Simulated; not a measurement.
# Pd3La, HSE06: a self-consistent calculation at fixed positions

Program: an electronic-structure code (development build), plane waves with its own PAW datasets. The cell is strained, with displaced atoms. It was generated, and needn't be a real material.

## Input

Lengths are in Å, energies in eV and positions fractional. Keys for the starting density, mixing and convergence are left out.

```yaml
crystal:
  lattice:
    - [4.360025, 0.126384, 0.043837]
    - [0.126384, 4.254876, 0.014902]
    - [0.043837, 0.014902, 4.459414]
  atoms:
    - { symbol: Pd, position: [0.041211, 0.507414, 0.492122], spin: 1.0 }
    - { symbol: Pd, position: [0.50299, 0.974312, 0.484604], spin: 1.0 }
    - { symbol: Pd, position: [0.514593, 0.511275, 0.996342], spin: 1.0 }
    - { symbol: La, position: [0.016493, 0.993093, 0.987345] }
kpoints:
  mp_grid: { grid: [3, 3, 2], shift: [0, 0, 0] }
magnetization:
  spin_polarized: true
scf:
  occupations: { method: fermi_dirac, width: 0.0196 }
hamiltonian:
  pseudopotentials: { kind: paw }
  xc: hse06
basis:
  ecutwfc: 420
```

## Result

The hybrid ran on the mesh above. Its free energy and density were then corrected to a 4×4×4 mesh, by adding the change that a PBE run showed between the two meshes.

- Free energy: -27183.7733 eV per cell, -6795.9433 eV per atom (its zero depends on the PAW datasets)
- Valence electrons: 65
- k-points at the start of the run: 10
- Spin: collinear, with every site's spin moment under 0.01 μB

Electrons near each atom are the smooth valence density's integral over a sphere (radii in Å: Pd 1.40, La 1.40). The spheres may overlap, only waves up to 11 Å⁻¹ are summed, and the values aren't ionic charges.

| Atom | Electrons |
|---|---|
| Pd 1 | 17.22 |
| Pd 2 | 17.22 |
| Pd 3 | 17.23 |
| La 4 | 8.18 |

Long-wave Fourier components of the smooth valence density, as its integral over the cell times exp(-iG·r), in electrons:

| h k l | d, Å | Re | Im |
|---|---|---|---|
| 0 0 1 | 4.459 | -8.11 | -1.29 |
| 1 0 0 | 4.354 | -8.63 | -2.79 |
| 0 1 0 | 4.249 | -8.32 | 4.29 |
| 1 0 1 | 3.146 | -7.57 | 4.19 |
| 1 1 0 | 3.134 | -7.30 | -0.30 |
| 0 1 1 | 3.085 | -7.42 | -1.93 |
| 1 0 -1 | 3.085 | -7.29 | 2.85 |
| 0 1 -1 | 3.067 | -7.76 | -0.93 |
| 1 -1 0 | 2.956 | -7.30 | 3.67 |
| 1 1 1 | 2.587 | 32.9 | -1.53 |
| 1 1 -1 | 2.542 | 32.1 | -5.28 |
| 1 -1 1 | 2.474 | 31.8 | -2.53 |
| 1 -1 -1 | 2.453 | 30.8 | -6.13 |
| 0 0 2 | 2.229 | 27.7 | 3.23 |

This state isn't known to be the ground state.
